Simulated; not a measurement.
# Ru4Sb8, PBE: a self-consistent calculation at fixed positions

Program: an electronic-structure code (development build), plane waves with its own PAW datasets. The cell is strained, with displaced atoms. It was generated, and needn't be a real material.

## Input

Lengths are in Å, energies in eV and positions fractional. Keys for the starting density, mixing and convergence are left out.

```yaml
crystal:
  lattice:
    - [5.787453, 0.000318, -0.01197]
    - [-0.006038, 6.486904, 3.094446]
    - [-0.012788, -0.000922, 6.190829]
  atoms:
    - { symbol: Ru, position: [0.008928, 0.009057, 0.008235] }
    - { symbol: Ru, position: [0.994558, 0.984316, 0.529288] }
    - { symbol: Ru, position: [0.482267, 0.505336, 0.016517] }
    - { symbol: Ru, position: [0.519729, 0.494304, 0.540548] }
    - { symbol: Sb, position: [0.160314, 0.360082, 0.314975] }
    - { symbol: Sb, position: [0.219786, 0.354149, 0.801717] }
    - { symbol: Sb, position: [0.843974, 0.637381, 0.21187] }
    - { symbol: Sb, position: [0.85197, 0.613687, 0.705778] }
    - { symbol: Sb, position: [0.69927, 0.118701, 0.186885] }
    - { symbol: Sb, position: [0.689119, 0.163503, 0.672082] }
    - { symbol: Sb, position: [0.336605, 0.848998, 0.299745] }
    - { symbol: Sb, position: [0.344111, 0.847027, 0.851774] }
kpoints:
  mp_grid: { grid: [3, 3, 3], shift: [0.0, 0.5, 0.0] }
magnetization:
  spin_polarized: false
scf:
  occupations: { method: methfessel_paxton, width: 0.0179 }
  lower_state_search: "off"
hamiltonian:
  pseudopotentials: { kind: paw }
  xc: pbe
basis:
  ecutwfc: 420
```

## Result

- Free energy: -75388.6557 eV per cell, -6282.3880 eV per atom (its zero depends on the PAW datasets)
- Energy extrapolated to zero smearing: -75388.6555 eV per cell
- Valence electrons: 184
- k-points at the start of the run: 14
- Spin: not polarised

Electrons near each atom are the smooth valence density's integral over a sphere (radii in Å: Ru 1.40, Sb 1.40). The spheres may overlap, only waves up to 11 Å⁻¹ are summed, and the values aren't ionic charges.

| Atom | Electrons |
|---|---|
| Ru 1 | 15.62 |
| Ru 2 | 15.41 |
| Ru 3 | 15.52 |
| Ru 4 | 15.84 |
| Sb 5 | 13.38 |
| Sb 6 | 13.62 |
| Sb 7 | 13.38 |
| Sb 8 | 13.41 |
| Sb 9 | 13.43 |
| Sb 10 | 13.46 |
| Sb 11 | 13.38 |
| Sb 12 | 13.46 |

Long-wave Fourier components of the smooth valence density, as its integral over the cell times exp(-iG·r), in electrons:

| h k l | d, Å | Re | Im |
|---|---|---|---|
| 0 1 0 | 6.487 | -3.24 | -0.09 |
| 1 0 0 | 5.787 | 1.61 | -0.17 |
| 0 0 1 | 5.588 | 1.73 | 1.80 |
| 0 1 1 | 5.587 | 8.65 | -1.09 |
| 1 1 0 | 4.319 | 26.0 | 1.32 |
| 1 -1 0 | 4.318 | 20.9 | 2.31 |
| 1 0 -1 | 4.028 | -3.88 | -4.02 |
| 1 -1 -1 | 4.027 | -5.28 | -1.15 |
| 1 0 1 | 4.012 | -2.94 | -10.3 |
| 1 1 1 | 4.012 | -0.46 | 2.15 |
| 0 1 -1 | 3.546 | -0.77 | 7.68 |
| 0 2 1 | 3.545 | 0.30 | -1.72 |
| 0 2 0 | 3.244 | 26.9 | 0.64 |
| 0 1 2 | 3.095 | 0.73 | 0.80 |

This state isn't known to be the ground state.
